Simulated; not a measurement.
# Cr2F8Cd2, r2SCAN: a self-consistent calculation at fixed positions

Program: an electronic-structure code (development build), plane waves with its own PAW datasets. The cell is a known structure type with other elements put in, then strained and with its atoms displaced. It was generated, and needn't be a real material.

## Input

Lengths are in Å, energies in eV and positions fractional. Keys for the starting density, mixing and convergence are left out.

```yaml
crystal:
  lattice:
    - [-0.049054, 5.85505, -0.135509]
    - [5.632501, -0.049054, 0.177208]
    - [2.621169, 3.033419, -5.140454]
  atoms:
    - { symbol: Cr, position: [0.480493, 0.017233, 0.96186], spin: 3.0 }
    - { symbol: Cr, position: [0.971269, 0.518913, 0.9866], spin: 3.0 }
    - { symbol: F, position: [0.815756, 0.318592, 0.750889] }
    - { symbol: F, position: [0.320302, 0.454625, 0.766173] }
    - { symbol: F, position: [0.473232, 0.984959, 0.716175] }
    - { symbol: F, position: [0.944264, 0.822897, 0.766195] }
    - { symbol: F, position: [0.689493, 0.563434, 0.224564] }
    - { symbol: F, position: [0.1526, 0.658829, 0.273578] }
    - { symbol: F, position: [0.060729, 0.21655, 0.246393] }
    - { symbol: F, position: [0.551806, 0.074738, 0.257041] }
    - { symbol: Cd, position: [0.263757, 0.228906, 0.499038] }
    - { symbol: Cd, position: [0.762687, 0.748489, 0.481282] }
kpoints:
  mp_grid: { grid: [4, 4, 4], shift: [0.5, 0.0, 0.5] }
magnetization:
  spin_polarized: true
scf:
  occupations: { method: fermi_dirac }
hamiltonian:
  pseudopotentials: { kind: paw }
  xc: r2scan
basis:
  ecutwfc: 500
```

## Result

- Free energy: -29785.1046 eV per cell, -2482.0921 eV per atom (its zero depends on the PAW datasets)
- Energy extrapolated to zero smearing: -29785.0933 eV per cell
- Valence electrons: 124
- k-points at the start of the run: 32
- Spin: collinear
- Total spin moment of the cell: about 7.9 μB

Electrons near each atom are the smooth valence density's integral over a sphere (radii in Å: Cr 1.40, F 0.96, Cd 1.40). The spheres may overlap, only waves up to 11 Å⁻¹ are summed, and the values aren't ionic charges. The spin moments are the program's own, from other spheres that don't overlap.

| Atom | Electrons | Spin moment, μB |
|---|---|---|
| Cr 1 | 13.63 | 2.70 |
| Cr 2 | 13.95 | 2.71 |
| F 3 | 6.71 | 0.01 |
| F 4 | 6.72 | 0.02 |
| F 5 | 6.84 | 0.04 |
| F 6 | 6.76 | 0.02 |
| F 7 | 6.81 | 0.03 |
| F 8 | 6.70 | 0.01 |
| F 9 | 6.69 | 0.01 |
| F 10 | 6.71 | 0.01 |
| Cd 11 | 18.40 | 0.00 |
| Cd 12 | 18.33 | 0.01 |

Long-wave Fourier components of the smooth valence density, as its integral over the cell times exp(-iG·r), in electrons:

| h k l | d, Å | Re | Im |
|---|---|---|---|
| 1 0 1 | 5.193 | 2.58 | -1.17 |
| 0 0 1 | 5.149 | -10.7 | 1.56 |
| 0 1 0 | 5.074 | 0.06 | -2.42 |
| 1 0 0 | 4.985 | 0.58 | 2.24 |
| 0 1 1 | 4.808 | -2.75 | 4.15 |
| 1 -1 0 | 4.084 | 1.57 | -11.1 |
| 1 1 1 | 4.024 | 3.04 | -0.18 |
| 1 -1 1 | 3.331 | -42.5 | -5.17 |
| 1 1 0 | 3.191 | -50.3 | 3.21 |
| 1 1 2 | 3.151 | -49.3 | -10.4 |
| 1 -1 -1 | 3.082 | -41.6 | 2.82 |
| 1 0 2 | 3.024 | -0.20 | 0.05 |
| 0 1 -1 | 3.017 | -5.49 | -3.59 |
| 2 0 1 | 2.925 | 11.8 | 5.61 |

This state isn't known to be the ground state.
